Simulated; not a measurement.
# Se2Rh2, a composed functional: a self-consistent calculation at fixed positions

Program: an electronic-structure code (development build), plane waves with its own PAW datasets. The cell is strained, with displaced atoms. It was generated, and needn't be a real material.

## Input

Lengths are in Å, energies in eV and positions fractional. Keys for the starting density, mixing and convergence are left out.

```yaml
crystal:
  lattice:
    - [1.876226, 3.229136, 0.014515]
    - [-1.805151, 3.188101, 0.025449]
    - [-0.016565, 0.034957, 5.75843]
  atoms:
    - { symbol: Se, position: [0.346506, 0.302487, 0.247645] }
    - { symbol: Se, position: [0.729412, 0.607643, 0.761202] }
    - { symbol: Rh, position: [0.958915, 0.114723, 0.018583] }
    - { symbol: Rh, position: [0.992973, 0.991298, 0.520906] }
kpoints:
  mp_grid: { grid: [4, 4, 2], shift: [0, 0, 0] }
magnetization:
  spin_polarized: false
scf:
  occupations: { method: fermi_dirac }
hamiltonian:
  pseudopotentials: { kind: paw }
  xc:
    exchange: hjs_pbesol
    correlation: pbesol
    exx: { coeff: 0.275, omega: 0.204 }
basis:
  ecutwfc: 420
```

## Result

The hybrid ran on the mesh above. Its free energy and density were then corrected to a 6×6×3 mesh, by adding the change that a PBEsol run showed between the two meshes.

- Free energy: -23600.2383 eV per cell, -5900.0596 eV per atom (its zero depends on the PAW datasets)
- Valence electrons: 66
- k-points at the start of the run: 20
- Spin: not polarised

Electrons near each atom are the smooth valence density's integral over a sphere (radii in Å: Se 1.40, Rh 1.40). The spheres may overlap, only waves up to 11 Å⁻¹ are summed, and the values aren't ionic charges.

| Atom | Electrons |
|---|---|
| Se 1 | 15.27 |
| Se 2 | 15.47 |
| Rh 3 | 16.70 |
| Rh 4 | 16.35 |

Long-wave Fourier components of the smooth valence density, as its integral over the cell times exp(-iG·r), in electrons:

| h k l | d, Å | Re | Im |
|---|---|---|---|
| 0 0 1 | 5.758 | 1.22 | 0.17 |
| 1 0 0 | 3.224 | 14.4 | 5.35 |
| 1 1 0 | 3.208 | 8.82 | -4.53 |
| 0 1 0 | 3.162 | 7.18 | -10.4 |
| 0 0 2 | 2.879 | -0.81 | -3.98 |
| 1 1 1 | 2.817 | 15.0 | -4.98 |
| 1 0 1 | 2.814 | -19.0 | 7.52 |
| 1 0 -1 | 2.812 | 18.0 | -2.04 |
| 1 1 -1 | 2.788 | -17.8 | -7.07 |
| 0 1 1 | 2.785 | -20.1 | -11.1 |
| 0 1 -1 | 2.759 | 13.8 | -2.64 |
| 1 1 2 | 2.156 | 23.5 | -6.16 |
| 1 0 2 | 2.148 | 19.2 | -2.73 |
| 1 0 -2 | 2.146 | 20.8 | 4.47 |

This state isn't known to be the ground state.
